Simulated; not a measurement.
# Eu2As2Mn2F2, LDA +U: a self-consistent calculation at fixed positions

Program: an electronic-structure code (development build), plane waves with its own PAW datasets. The cell is a crystal's, with a point defect. It was generated, and needn't be a real material.

## Input

Lengths are in Å, energies in eV and positions fractional. Keys for the starting density, mixing and convergence are left out.

```yaml
crystal:
  lattice:
    - [4.210608, -0.004559, 0.005]
    - [-0.004559, 4.204303, 0.000999]
    - [0.011019, 0.002201, 9.258745]
  atoms:
    - { symbol: Eu, position: [0.453423, 0.070812, 0.342986], spin: 7.0 }
    - { symbol: Eu, position: [0.02265, 0.478425, 0.648316], spin: -7.0 }
    - { symbol: As, position: [0.004205, 0.448953, 0.180001] }
    - { symbol: Mn, position: [0.432008, 0.071298, 0.809962], spin: 4.5 }
    - { symbol: Mn, position: [0.006168, 0.007121, 0.998688], spin: -4.5 }
    - { symbol: As, position: [0.456462, 0.503075, 0.966631] }
    - { symbol: F, position: [0.487395, 0.513299, 0.529802] }
    - { symbol: F, position: [0.014433, 0.036084, 0.516214] }
kpoints:
  mp_grid: { grid: [4, 4, 2], shift: [0.0, 0.0, 0.0] }
magnetization:
  spin_polarized: true
  magnetic_field: 2.7
scf:
  occupations: { method: gaussian, width: 0.2311 }
hamiltonian:
  pseudopotentials: { kind: paw }
  xc: lda
  hubbard:
    projectors: all-electron-ortho-atomic
    sites:
      - { species: Eu, l: f, u_eff: 3.0 }
      - { species: Mn, l: d, u_eff: 4.59 }
total_charge: 2
basis:
  ecutwfc: 420
```

## Result

- Free energy: -35968.9283 eV per cell, -4496.1160 eV per atom (its zero depends on the PAW datasets)
- Energy extrapolated to zero smearing: -35968.8571 eV per cell
- Valence electrons: 106
- k-points at the start of the run: 20
- Spin: collinear
- Total spin moment of the cell: about 0.4 μB

Electrons near each atom are the smooth valence density's integral over a sphere (radii in Å: Eu 1.40, As 1.40, Mn 1.40, F 0.96). The spheres may overlap, only waves up to 11 Å⁻¹ are summed, and the values aren't ionic charges. The spin moments are the program's own, from other spheres that don't overlap.

| Atom | Electrons | Spin moment, μB |
|---|---|---|
| Eu 1 | 14.64 | 6.58 |
| Eu 2 | 14.77 | -6.37 |
| As 3 | 13.87 | 0.09 |
| Mn 4 | 14.01 | 4.14 |
| Mn 5 | 13.86 | -4.30 |
| As 6 | 13.93 | -0.01 |
| F 7 | 6.65 | 0.02 |
| F 8 | 6.66 | 0.01 |

Long-wave Fourier components of the smooth valence density, as its integral over the cell times exp(-iG·r), in electrons:

| h k l | d, Å | Re | Im |
|---|---|---|---|
| 0 0 1 | 9.259 | 7.96 | 4.89 |
| 0 0 2 | 4.629 | 10.2 | 0.18 |
| 1 0 0 | 4.211 | 2.06 | -15.5 |
| 0 1 0 | 4.204 | -1.69 | -17.2 |
| 1 0 1 | 3.836 | 4.54 | -5.93 |
| 1 0 -1 | 3.829 | -2.55 | 2.83 |
| 0 1 1 | 3.829 | -0.78 | -0.43 |
| 0 1 -1 | 3.827 | 2.25 | 2.05 |
| 1 0 2 | 3.119 | 7.92 | -34.7 |
| 0 1 2 | 3.113 | 3.11 | 35.2 |
| 0 1 -2 | 3.112 | -3.22 | -22.4 |
| 1 0 -2 | 3.111 | -2.14 | 36.9 |
| 0 0 3 | 3.086 | 8.32 | 10.7 |
| 1 -1 0 | 2.978 | -1.71 | -3.73 |

A later search on this cell and these settings reached a lower state, so the state above isn't the ground state.
